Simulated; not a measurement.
# Ba2Tb2F12, PBE +U: a self-consistent calculation at fixed positions

Program: an electronic-structure code (development build), plane waves with its own PAW datasets. The cell matches entry 2006096 of the Crystallography Open Database, at 1.017 times its volume per atom.

## Input

Lengths are in Å, energies in eV and positions fractional. Keys for the starting density, mixing and convergence are left out.

```yaml
crystal:
  lattice:
    - [3.9024121, 5.78900534, 0.0]
    - [3.9024121, -5.78900534, 0.0]
    - [0.0, 0.0, -5.55458909]
  atoms:
    - { symbol: Ba, position: [0.25, 0.75, 0.55642] }
    - { symbol: Ba, position: [0.75, 0.25, 0.44358] }
    - { symbol: Tb, position: [0.25, 0.25, 0.0], spin: 6.0 }
    - { symbol: Tb, position: [0.75, 0.75, 0.0], spin: 6.0 }
    - { symbol: F, position: [0.43, 0.57, 0.8443] }
    - { symbol: F, position: [0.07, 0.93, 0.8443] }
    - { symbol: F, position: [0.57, 0.43, 0.1557] }
    - { symbol: F, position: [0.93, 0.07, 0.1557] }
    - { symbol: F, position: [0.6779, 0.9341, 0.7459] }
    - { symbol: F, position: [0.8221, 0.5659, 0.7459] }
    - { symbol: F, position: [0.9341, 0.6779, 0.2541] }
    - { symbol: F, position: [0.5659, 0.8221, 0.2541] }
    - { symbol: F, position: [0.3221, 0.0659, 0.2541] }
    - { symbol: F, position: [0.1779, 0.4341, 0.2541] }
    - { symbol: F, position: [0.0659, 0.3221, 0.7459] }
    - { symbol: F, position: [0.4341, 0.1779, 0.7459] }
kpoints:
  mp_grid: { grid: [3, 3, 3], shift: [0.0, 0.0, 0.5] }
magnetization:
  spin_polarized: true
scf:
  occupations: { method: gaussian, width: 0.0466 }
  lower_state_search: "off"
hamiltonian:
  pseudopotentials: { kind: paw }
  xc: pbe
  hubbard:
    projectors: all-electron-ortho-atomic
    sites: [{ species: Tb, l: f, u_eff: 4.08 }]
basis:
  ecutwfc: 420
```

## Result

- Free energy: -41509.5905 eV per cell, -2594.3494 eV per atom (its zero depends on the PAW datasets)
- Energy extrapolated to zero smearing: -41509.5905 eV per cell
- Valence electrons: 142
- k-points at the start of the run: 8
- Spin: collinear
- Total spin moment of the cell: about 14.0 μB

Electrons near each atom are the smooth valence density's integral over a sphere (radii in Å: Ba 1.40, Tb 1.40, F 0.96). The spheres may overlap, only waves up to 11 Å⁻¹ are summed, and the values aren't ionic charges. The spin moments are the program's own, from other spheres that don't overlap.

| Atom | Electrons | Spin moment, μB |
|---|---|---|
| Ba 1 | 7.34 | 0.00 |
| Ba 2 | 7.34 | 0.00 |
| Tb 3 | 16.87 | 6.50 |
| Tb 4 | 16.87 | 6.50 |
| F 5 | 6.74 | 0.04 |
| F 6 | 6.74 | 0.04 |
| F 7 | 6.74 | 0.04 |
| F 8 | 6.74 | 0.04 |
| F 9 | 6.72 | 0.07 |
| F 10 | 6.72 | 0.07 |
| F 11 | 6.72 | 0.07 |
| F 12 | 6.72 | 0.07 |
| F 13 | 6.72 | 0.07 |
| F 14 | 6.72 | 0.07 |
| F 15 | 6.72 | 0.07 |
| F 16 | 6.72 | 0.07 |

Long-wave Fourier components of the smooth valence density, as its integral over the cell times exp(-iG·r), in electrons:

| h k l | d, Å | Re | Im |
|---|---|---|---|
| 1 -1 0 | 5.789 | 32.3 | 0.00 |
| 0 0 1 | 5.555 | 31.6 | 0.00 |
| 0 1 1 | 4.215 | -0.18 | 0.00 |
| 0 1 -1 | 4.215 | 0.18 | 0.00 |
| 1 0 1 | 4.215 | 0.18 | 0.00 |
| 1 0 -1 | 4.215 | -0.18 | 0.00 |
| 1 -1 1 | 4.008 | 45.7 | 0.00 |
| 1 -1 -1 | 4.008 | 45.7 | 0.00 |
| 1 1 0 | 3.902 | -29.5 | 0.00 |
| 0 2 0 | 3.236 | -15.7 | 0.00 |
| 2 0 0 | 3.236 | -15.7 | 0.00 |
| 1 1 1 | 3.193 | -17.3 | 0.00 |
| 1 1 -1 | 3.193 | -17.3 | 0.00 |
| 1 -2 1 | 2.937 | 5.20 | 0.00 |

This state isn't known to be the ground state. An open f shell has many self-consistent states, and a run often ends in a higher one.
